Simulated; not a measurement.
# Pb3Hf, RPBE: a self-consistent calculation at fixed positions

Program: an electronic-structure code (development build), plane waves with its own PAW datasets. The cell is a known structure type with other elements put in, at an estimated volume. It was generated, and needn't be a real material.

## Input

Lengths are in Å, energies in eV and positions fractional. Keys for the starting density, mixing and convergence are left out.

```yaml
crystal:
  lattice:
    - [4.724347, 0.0, 0.0]
    - [0.0, 4.724347, 0.0]
    - [0.0, 0.0, 4.724347]
  atoms:
    - { symbol: Pb, position: [0.0, 0.5, 0.5] }
    - { symbol: Pb, position: [0.5, 0.0, 0.5] }
    - { symbol: Pb, position: [0.5, 0.5, 0.0] }
    - { symbol: Hf, position: [0.0, 0.0, 0.0] }
kpoints:
  mp_grid: { grid: [4, 4, 4], shift: [0.0, 0.0, 0.0] }
magnetization:
  spin_polarized: false
scf:
  occupations: { method: tetrahedron }
  lower_state_search: "off"
hamiltonian:
  pseudopotentials: { kind: paw }
  xc: rpbe
basis:
  ecutwfc: 420
```

## Result

- Free energy: -51497.3878 eV per cell, -12874.3470 eV per atom (its zero depends on the PAW datasets)
- Valence electrons: 68
- k-points at the start of the run: 10
- Spin: not polarised

Electrons near each atom are the smooth valence density's integral over a sphere (radii in Å: Pb 1.40, Hf 1.40). The spheres may overlap, only waves up to 11 Å⁻¹ are summed, and the values aren't ionic charges.

| Atom | Electrons |
|---|---|
| Pb 1 | 12.09 |
| Pb 2 | 12.09 |
| Pb 3 | 12.09 |
| Hf 4 | 23.68 |

Long-wave Fourier components of the smooth valence density, as its integral over the cell times exp(-iG·r), in electrons:

| h k l | d, Å | Re | Im |
|---|---|---|---|
| 0 0 1 | 4.724 | 11.0 | 0.00 |
| 0 1 0 | 4.724 | 11.0 | 0.00 |
| 1 0 0 | 4.724 | 11.0 | 0.00 |
| 0 1 1 | 3.341 | 10.1 | 0.00 |
| 0 1 -1 | 3.341 | 10.1 | 0.00 |
| 1 0 1 | 3.341 | 10.1 | 0.00 |
| 1 0 -1 | 3.341 | 10.1 | 0.00 |
| 1 1 0 | 3.341 | 10.1 | 0.00 |
| 1 -1 0 | 3.341 | 10.1 | 0.00 |
| 1 1 1 | 2.728 | 36.3 | 0.00 |
| 1 1 -1 | 2.728 | 36.3 | 0.00 |
| 1 -1 1 | 2.728 | 36.3 | 0.00 |
| 1 -1 -1 | 2.728 | 36.3 | 0.00 |
| 0 0 2 | 2.362 | 31.0 | 0.00 |

This state isn't known to be the ground state.
